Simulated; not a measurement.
# LuN2, PBE: a self-consistent calculation at fixed positions

Program: an electronic-structure code (development build), plane waves with its own PAW datasets. The cell is a known structure type with other elements put in, then strained and with its atoms displaced. It was generated, and needn't be a real material.

## Input

Lengths are in Å, energies in eV and positions fractional. Keys for the starting density, mixing and convergence are left out.

```yaml
crystal:
  lattice:
    - [-1.491324, 2.52148, 0.030291]
    - [1.458483, 0.100967, 10.115609]
    - [1.428694, 2.485164, 0.029844]
  atoms:
    - { symbol: Lu, position: [0.908106, 0.998121, 0.883044] }
    - { symbol: "N", position: [0.27471, 0.183876, 0.23966] }
    - { symbol: "N", position: [0.17609, 0.780858, 0.344817] }
kpoints:
  mp_grid: { grid: [7, 2, 7], shift: [0.0, 0.5, 0.5] }
magnetization:
  spin_polarized: false
scf:
  occupations: { method: fermi_dirac }
  lower_state_search: "off"
hamiltonian:
  pseudopotentials: { kind: paw }
  xc: pbe
basis:
  ecutwfc: 420
```

## Result

- Free energy: -15493.0101 eV per cell, -5164.3367 eV per atom (its zero depends on the PAW datasets)
- Energy extrapolated to zero smearing: -15492.9569 eV per cell
- Valence electrons: 35
- k-points at the start of the run: 49
- Spin: not polarised

Electrons near each atom are the smooth valence density's integral over a sphere (radii in Å: Lu 1.40, N 1.02). The spheres may overlap, only waves up to 11 Å⁻¹ are summed, and the values aren't ionic charges.

| Atom | Electrons |
|---|---|
| Lu 1 | 23.18 |
| N 2 | 4.28 |
| N 3 | 4.14 |

Long-wave Fourier components of the smooth valence density, as its integral over the cell times exp(-iG·r), in electrons:

| h k l | d, Å | Re | Im |
|---|---|---|---|
| 0 1 0 | 10.114 | 26.7 | 0.58 |
| 0 2 0 | 5.057 | 14.4 | -1.08 |
| 0 3 0 | 3.371 | 13.1 | -1.16 |
| 1 0 0 | 2.533 | 13.7 | 3.21 |
| 0 4 0 | 2.528 | 16.9 | 1.52 |
| 1 -1 0 | 2.526 | 13.1 | 5.03 |
| 1 0 1 | 2.502 | -1.51 | 15.3 |
| 0 1 1 | 2.480 | 10.6 | 7.12 |
| 0 0 1 | 2.472 | 9.89 | 5.24 |
| 1 1 1 | 2.443 | 1.90 | 14.6 |
| 1 -1 1 | 2.416 | 2.46 | 14.6 |
| 1 1 0 | 2.394 | 12.3 | 8.10 |
| 1 -2 0 | 2.375 | 12.7 | 10.6 |
| 0 2 1 | 2.349 | 10.7 | 12.8 |

This state isn't known to be the ground state.
